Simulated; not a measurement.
# Y2Cl6, RPBE: a self-consistent calculation at fixed positions

Program: an electronic-structure code (development build), plane waves with its own PAW datasets. The cell is a crystal's, with a point defect. It was generated, and needn't be a real material.

## Input

Lengths are in Å, energies in eV and positions fractional. Keys for the starting density, mixing and convergence are left out.

```yaml
crystal:
  lattice:
    - [7.238016, -0.003466, -0.044781]
    - [-3.62201, 6.390984, 0.060437]
    - [-0.024966, 0.024493, 4.141867]
  atoms:
    - { symbol: "Y", position: [0.341158, 0.687044, 0.240694] }
    - { symbol: Cl, position: [0.670757, 0.319751, 0.735346] }
    - { symbol: Cl, position: [0.395738, 0.298502, 0.292553] }
    - { symbol: "Y", position: [0.050887, 0.366177, 0.743048] }
    - { symbol: Cl, position: [0.669865, 0.086069, 0.244642] }
    - { symbol: Cl, position: [0.603086, 0.70345, 0.772788] }
    - { symbol: Cl, position: [0.918188, 0.610784, 0.253542] }
    - { symbol: Cl, position: [0.301756, 0.933091, 0.764748] }
kpoints:
  mp_grid: { grid: [3, 3, 4], shift: [0.0, 0.0, 0.0] }
magnetization:
  spin_polarized: false
scf:
  occupations: { method: fermi_dirac }
  lower_state_search: "off"
hamiltonian:
  pseudopotentials: { kind: paw }
  xc: rpbe
basis:
  ecutwfc: 420
```

## Result

- Free energy: -14217.3694 eV per cell, -1777.1712 eV per atom (its zero depends on the PAW datasets)
- Energy extrapolated to zero smearing: -14217.3117 eV per cell
- Valence electrons: 64
- k-points at the start of the run: 19
- Spin: not polarised

Electrons near each atom are the smooth valence density's integral over a sphere (radii in Å: Y 1.40, Cl 1.28). The spheres may overlap, only waves up to 11 Å⁻¹ are summed, and the values aren't ionic charges.

| Atom | Electrons |
|---|---|
| Y 1 | 8.85 |
| Cl 2 | 6.23 |
| Cl 3 | 6.12 |
| Y 4 | 8.71 |
| Cl 5 | 6.23 |
| Cl 6 | 6.22 |
| Cl 7 | 6.15 |
| Cl 8 | 6.20 |

Long-wave Fourier components of the smooth valence density, as its integral over the cell times exp(-iG·r), in electrons:

| h k l | d, Å | Re | Im |
|---|---|---|---|
| 0 1 0 | 6.389 | -9.30 | -0.48 |
| 1 -1 0 | 6.300 | -13.7 | 3.38 |
| 1 0 0 | 6.295 | -8.60 | -2.32 |
| 0 0 1 | 4.141 | -0.39 | -0.03 |
| 1 -2 0 | 3.672 | 0.72 | -2.82 |
| 1 1 0 | 3.670 | -1.58 | -3.12 |
| 2 -1 0 | 3.619 | -0.54 | 0.37 |
| 0 1 1 | 3.494 | 5.57 | 2.53 |
| 1 -1 -1 | 3.487 | -0.11 | 0.49 |
| 1 0 -1 | 3.467 | 2.06 | -3.53 |
| 0 1 -1 | 3.457 | -3.74 | 2.57 |
| 1 0 1 | 3.452 | -2.43 | 3.89 |
| 1 -1 1 | 3.435 | -1.20 | 1.90 |
| 0 2 0 | 3.195 | -8.15 | 0.59 |

This state isn't known to be the ground state.
